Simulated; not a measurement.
# F6Na2Ni2, PBE: a self-consistent calculation at fixed positions

Program: an electronic-structure code (development build), plane waves with its own PAW datasets. The cell matches entry 1562977 of the Crystallography Open Database, at 1.006 times its volume per atom.

## Input

Lengths are in Å, energies in eV and positions fractional. Keys for the starting density, mixing and convergence are left out.

```yaml
crystal:
  lattice:
    - [3.031531, 0.0, 0.0]
    - [1.515765, -5.038075, 0.0]
    - [0.0, 0.0, -7.414809]
  atoms:
    - { symbol: F, position: [0.9251, 0.1498, 0.75] }
    - { symbol: F, position: [0.0749, 0.8502, 0.25] }
    - { symbol: F, position: [0.6245, 0.751, 0.9431] }
    - { symbol: F, position: [0.3755, 0.249, 0.4431] }
    - { symbol: F, position: [0.3755, 0.249, 0.0569] }
    - { symbol: F, position: [0.6245, 0.751, 0.5569] }
    - { symbol: Na, position: [0.2558, 0.4884, 0.75] }
    - { symbol: Na, position: [0.7442, 0.5116, 0.25] }
    - { symbol: Ni, position: [0.0, 0.0, 0.0] }
    - { symbol: Ni, position: [0.0, 0.0, 0.5] }
kpoints:
  mp_grid: { grid: [6, 4, 3], shift: [0.5, 0.0, 0.5] }
magnetization:
  spin_polarized: false
scf:
  occupations: { method: fermi_dirac }
  lower_state_search: "off"
hamiltonian:
  pseudopotentials: { kind: paw }
  xc: pbe
basis:
  ecutwfc: 420
```

## Result

- Free energy: -19505.2397 eV per cell, -1950.5240 eV per atom (its zero depends on the PAW datasets)
- Energy extrapolated to zero smearing: -19505.0623 eV per cell
- Valence electrons: 96
- k-points at the start of the run: 24
- Spin: not polarised

Electrons near each atom are the smooth valence density's integral over a sphere (radii in Å: F 0.96, Na 1.40, Ni 1.38). The spheres may overlap, only waves up to 11 Å⁻¹ are summed, and the values aren't ionic charges.

| Atom | Electrons |
|---|---|
| F 1 | 6.72 |
| F 2 | 6.72 |
| F 3 | 6.71 |
| F 4 | 6.71 |
| F 5 | 6.71 |
| F 6 | 6.71 |
| Na 7 | 8.35 |
| Na 8 | 8.35 |
| Ni 9 | 17.78 |
| Ni 10 | 17.78 |

Long-wave Fourier components of the smooth valence density, as its integral over the cell times exp(-iG·r), in electrons:

| h k l | d, Å | Re | Im |
|---|---|---|---|
| 0 1 0 | 5.038 | 24.1 | 0.00 |
| 0 1 1 | 4.167 | 2.46 | 0.00 |
| 0 1 -1 | 4.167 | -2.46 | 0.00 |
| 0 0 2 | 3.707 | 21.0 | 0.00 |
| 0 1 2 | 2.986 | 33.7 | 0.00 |
| 0 1 -2 | 2.986 | 33.7 | 0.00 |
| 1 0 0 | 2.903 | 20.3 | 0.00 |
| 1 1 0 | 2.903 | 20.3 | 0.00 |
| 1 0 1 | 2.703 | 2.96 | 0.00 |
| 1 0 -1 | 2.703 | -2.96 | 0.00 |
| 1 1 1 | 2.703 | -2.96 | 0.00 |
| 1 1 -1 | 2.703 | 2.96 | 0.00 |
| 0 2 0 | 2.519 | 14.1 | 0.00 |
| 0 2 1 | 2.385 | 7.10 | 0.00 |

This state isn't known to be the ground state.
